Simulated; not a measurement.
# Pb3S6, revPBE: a self-consistent calculation at fixed positions

Program: an electronic-structure code (development build), plane waves with its own PAW datasets. The cell is a known structure type with other elements put in, at an estimated volume. It was generated, and needn't be a real material.

## Input

Lengths are in Å, energies in eV and positions fractional. Keys for the starting density, mixing and convergence are left out.

```yaml
crystal:
  lattice:
    - [3.877241, 0.0, 0.0]
    - [-1.93862, 3.357791, 0.0]
    - [0.0, 0.0, 17.813866]
  atoms:
    - { symbol: Pb, position: [0.0, 0.0, 0.0] }
    - { symbol: Pb, position: [0.0, 0.0, 0.33333] }
    - { symbol: Pb, position: [0.66667, 0.33333, 0.66667] }
    - { symbol: S, position: [0.0, 0.0, 0.579] }
    - { symbol: S, position: [0.33333, 0.66667, 0.088] }
    - { symbol: S, position: [0.66667, 0.33333, 0.912] }
    - { symbol: S, position: [0.33333, 0.66667, 0.755] }
    - { symbol: S, position: [0.66667, 0.33333, 0.245] }
    - { symbol: S, position: [0.33333, 0.66667, 0.421] }
kpoints:
  mp_grid: { grid: [5, 5, 1], shift: [0.0, 0.0, 0.5] }
magnetization:
  spin_polarized: false
scf:
  occupations: { method: fermi_dirac }
  lower_state_search: "off"
hamiltonian:
  pseudopotentials: { kind: paw }
  xc: revpbe
basis:
  ecutwfc: 420
```

## Result

- Free energy: -41178.7195 eV per cell, -4575.4133 eV per atom (its zero depends on the PAW datasets)
- Energy extrapolated to zero smearing: -41178.6925 eV per cell
- Valence electrons: 78
- k-points at the start of the run: 5
- Spin: not polarised

Electrons near each atom are the smooth valence density's integral over a sphere (radii in Å: Pb 1.40, S 1.32). The spheres may overlap, only waves up to 11 Å⁻¹ are summed, and the values aren't ionic charges.

| Atom | Electrons |
|---|---|
| Pb 1 | 11.92 |
| Pb 2 | 11.92 |
| Pb 3 | 11.92 |
| S 4 | 5.16 |
| S 5 | 5.16 |
| S 6 | 5.16 |
| S 7 | 5.16 |
| S 8 | 5.16 |
| S 9 | 5.16 |

Long-wave Fourier components of the smooth valence density, as its integral over the cell times exp(-iG·r), in electrons:

| h k l | d, Å | Re | Im |
|---|---|---|---|
| 0 0 1 | 17.814 | 0.04 | 0.00 |
| 0 0 2 | 8.907 | -0.04 | 0.00 |
| 0 0 3 | 5.938 | 31.9 | 0.00 |
| 0 0 4 | 4.454 | -0.06 | -0.01 |
| 0 0 5 | 3.563 | 0.10 | 0.00 |
| 0 1 0 | 3.358 | 7.72 | -4.46 |
| 1 0 0 | 3.358 | 7.72 | 4.46 |
| 1 -1 0 | 3.358 | 7.72 | -4.46 |
| 1 -1 1 | 3.300 | 6.95 | -7.18 |
| 1 -1 -1 | 3.300 | -2.76 | 9.60 |
| 0 1 1 | 3.300 | 6.95 | -7.18 |
| 0 1 -1 | 3.300 | -2.76 | 9.60 |
| 1 0 1 | 3.300 | -2.76 | -9.60 |
| 1 0 -1 | 3.300 | 6.95 | 7.18 |

This state isn't known to be the ground state.
